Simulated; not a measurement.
# C4B4Al2, RPBE: a self-consistent calculation at fixed positions

Program: an electronic-structure code (development build), plane waves with its own PAW datasets. The cell is a known structure type with other elements put in, at an estimated volume. It was generated, and needn't be a real material.

## Input

Lengths are in Å, energies in eV and positions fractional. Keys for the starting density, mixing and convergence are left out.

```yaml
crystal:
  lattice:
    - [4.935757, 0.0, 0.0]
    - [0.0, 4.935757, 0.0]
    - [0.0, 0.0, 3.272641]
  atoms:
    - { symbol: C, position: [0.163, 0.663, 0.5] }
    - { symbol: C, position: [0.337, 0.163, 0.5] }
    - { symbol: C, position: [0.837, 0.337, 0.5] }
    - { symbol: C, position: [0.663, 0.837, 0.5] }
    - { symbol: B, position: [0.364, 0.864, 0.5] }
    - { symbol: B, position: [0.136, 0.364, 0.5] }
    - { symbol: B, position: [0.636, 0.136, 0.5] }
    - { symbol: B, position: [0.864, 0.636, 0.5] }
    - { symbol: Al, position: [0.0, 0.0, 0.0] }
    - { symbol: Al, position: [0.5, 0.5, 0.0] }
kpoints:
  mp_grid: { grid: [4, 4, 6], shift: [0.0, 0.0, 0.0] }
magnetization:
  spin_polarized: false
scf:
  occupations: { method: cold, width: 0.0922 }
  lower_state_search: "off"
hamiltonian:
  pseudopotentials: { kind: paw }
  xc: rpbe
basis:
  ecutwfc: 420
```

## Result

- Free energy: -2711.0467 eV per cell, -271.1047 eV per atom (its zero depends on the PAW datasets)
- Energy extrapolated to zero smearing: -2711.0454 eV per cell
- Valence electrons: 34
- k-points at the start of the run: 24
- Spin: not polarised

Electrons near each atom are the smooth valence density's integral over a sphere (radii in Å: C 1.06, B 1.15, Al 1.40). The spheres may overlap, only waves up to 11 Å⁻¹ are summed, and the values aren't ionic charges.

| Atom | Electrons |
|---|---|
| C 1 | 4.72 |
| C 2 | 4.72 |
| C 3 | 4.72 |
| C 4 | 4.72 |
| B 5 | 4.58 |
| B 6 | 4.58 |
| B 7 | 4.58 |
| B 8 | 4.58 |
| Al 9 | 2.07 |
| Al 10 | 2.07 |

Long-wave Fourier components of the smooth valence density, as its integral over the cell times exp(-iG·r), in electrons:

| h k l | d, Å | Re | Im |
|---|---|---|---|
| 1 1 0 | 3.490 | -4.45 | 0.00 |
| 1 -1 0 | 3.490 | -4.45 | 0.00 |
| 0 0 1 | 3.273 | -15.8 | 0.00 |
| 0 2 0 | 2.468 | -4.22 | 0.00 |
| 2 0 0 | 2.468 | -4.22 | 0.00 |
| 1 1 1 | 2.387 | 3.67 | 0.00 |
| 1 1 -1 | 2.387 | 3.67 | 0.00 |
| 1 -1 1 | 2.387 | 3.67 | 0.00 |
| 1 -1 -1 | 2.387 | 3.67 | 0.00 |
| 1 2 0 | 2.207 | -2.63 | 0.00 |
| 1 -2 0 | 2.207 | 2.63 | 0.00 |
| 2 1 0 | 2.207 | 2.63 | 0.00 |
| 2 -1 0 | 2.207 | -2.63 | 0.00 |
| 0 2 1 | 1.970 | 2.53 | 0.00 |

This state isn't known to be the ground state.
